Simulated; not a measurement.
# ITe, a composed functional: a self-consistent calculation at fixed positions

Program: an electronic-structure code (development build), plane waves with its own PAW datasets. The cell is a known structure type with other elements put in, then strained and with its atoms displaced. It was generated, and needn't be a real material.

## Input

Lengths are in Å, energies in eV and positions fractional. Keys for the starting density, mixing and convergence are left out.

```yaml
crystal:
  lattice:
    - [0.002046, 3.383754, 3.387692]
    - [3.379974, 0.000376, 3.389362]
    - [3.379667, 3.385117, 0.000683]
  atoms:
    - { symbol: I, position: [0.981206, 0.932768, 0.98888] }
    - { symbol: Te, position: [0.221484, 0.265104, 0.181] }
kpoints:
  mp_grid: { grid: [5, 5, 5], shift: [0.0, 0.0, 0.0] }
magnetization:
  spin_polarized: false
scf:
  occupations: { method: tetrahedron }
  lower_state_search: "off"
hamiltonian:
  pseudopotentials: { kind: paw }
  xc: { exchange: r2scan, correlation: pbe }
basis:
  ecutwfc: 500
```

## Result

- Free energy: -14519.7347 eV per cell, -7259.8674 eV per atom (its zero depends on the PAW datasets)
- Valence electrons: 33
- k-points at the start of the run: 63
- Spin: not polarised

Electrons near each atom are the smooth valence density's integral over a sphere (radii in Å: I 1.40, Te 1.40). The spheres may overlap, only waves up to 11 Å⁻¹ are summed, and the values aren't ionic charges.

| Atom | Electrons |
|---|---|
| I 1 | 15.11 |
| Te 2 | 14.11 |

Long-wave Fourier components of the smooth valence density, as its integral over the cell times exp(-iG·r), in electrons:

| h k l | d, Å | Re | Im |
|---|---|---|---|
| 1 1 1 | 3.908 | 4.33 | 16.8 |
| 0 1 0 | 3.908 | 9.98 | -6.38 |
| 0 0 1 | 3.907 | 16.8 | -9.41 |
| 1 0 0 | 3.905 | 14.1 | -9.73 |
| 1 1 0 | 3.388 | -0.82 | 4.93 |
| 1 0 1 | 3.384 | 2.47 | -3.95 |
| 0 1 1 | 3.379 | -0.01 | 1.87 |
| 0 1 -1 | 2.395 | 14.1 | -0.96 |
| 2 1 1 | 2.394 | 11.7 | 10.1 |
| 1 2 1 | 2.393 | 11.1 | 10.1 |
| 1 1 2 | 2.392 | 10.5 | 11.0 |
| 1 0 -1 | 2.392 | 15.1 | -1.46 |
| 1 -1 0 | 2.390 | 15.0 | -0.41 |
| 1 2 0 | 2.043 | 3.86 | 11.7 |

This state isn't known to be the ground state.
